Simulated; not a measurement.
# Nb2Cr4, PBE: a self-consistent calculation at fixed positions

Program: an electronic-structure code (development build), plane waves with its own PAW datasets. The cell is a slab in vacuum. It was generated, and needn't be a real material.

## Input

Lengths are in Å, energies in eV and positions fractional. Keys for the starting density, mixing and convergence are left out.

```yaml
crystal:
  lattice:
    - [5.037927, 0.0, 0.0]
    - [2.538077, -4.426202, 0.0]
    - [0.0, 0.0, 17.014751]
  atoms:
    - { symbol: Nb, position: [0.051544, 0.070704, 0.06065], spin: 1.0 }
    - { symbol: Nb, position: [0.462375, 0.351766, 0.108465], spin: 1.0 }
    - { symbol: Cr, position: [0.91317, 0.885517, 0.188128], spin: 3.0 }
    - { symbol: Cr, position: [0.755178, 0.641538, 0.076606], spin: 3.0 }
    - { symbol: Cr, position: [0.421054, 0.837143, 0.185754], spin: 3.0 }
    - { symbol: Cr, position: [0.881559, 0.37848, 0.199357], spin: 3.0 }
kpoints:
  mp_grid: { grid: [4, 4, 1], shift: [0.0, 0.5, 0.0] }
magnetization:
  spin_polarized: true
scf:
  occupations: { method: fermi_dirac }
hamiltonian:
  pseudopotentials: { kind: paw }
  xc: pbe
basis:
  ecutwfc: 420
```

## Result

- Free energy: -22606.6139 eV per cell, -3767.7690 eV per atom (its zero depends on the PAW datasets)
- Energy extrapolated to zero smearing: -22606.4325 eV per cell
- Valence electrons: 82
- k-points at the start of the run: 8
- Spin: collinear
- Total spin moment of the cell: about 3.1 μB

Electrons near each atom are the smooth valence density's integral over a sphere (radii in Å: Nb 1.40, Cr 1.40). The spheres may overlap, only waves up to 11 Å⁻¹ are summed, and the values aren't ionic charges. The spin moments are the program's own, from other spheres that don't overlap.

| Atom | Electrons | Spin moment, μB |
|---|---|---|
| Nb 1 | 11.39 | -0.17 |
| Nb 2 | 11.32 | -0.18 |
| Cr 3 | 13.51 | 1.52 |
| Cr 4 | 13.53 | 1.71 |
| Cr 5 | 13.60 | -1.69 |
| Cr 6 | 13.54 | 1.43 |

Long-wave Fourier components of the smooth valence density, as its integral over the cell times exp(-iG·r), in electrons:

| h k l | d, Å | Re | Im |
|---|---|---|---|
| 0 0 1 | 17.015 | 48.8 | -57.7 |
| 0 0 2 | 8.507 | -10.6 | -57.3 |
| 0 0 3 | 5.672 | -32.1 | -15.2 |
| 0 1 0 | 4.426 | 1.82 | 6.65 |
| 1 1 0 | 4.387 | 3.50 | -16.6 |
| 1 0 0 | 4.370 | 8.02 | 14.5 |
| 0 1 1 | 4.284 | 6.24 | 0.62 |
| 0 1 -1 | 4.284 | -6.26 | 4.36 |
| 0 0 4 | 4.254 | -9.47 | 9.94 |
| 1 1 1 | 4.248 | -9.48 | -11.9 |
| 1 1 -1 | 4.248 | 13.1 | -6.64 |
| 1 0 1 | 4.233 | 14.2 | 2.83 |
| 1 0 -1 | 4.233 | -6.77 | 13.6 |
| 0 1 2 | 3.927 | 1.96 | -4.74 |

A later search on this cell and these settings reached a state 7.2 meV per atom lower, so the state above isn't the ground state.
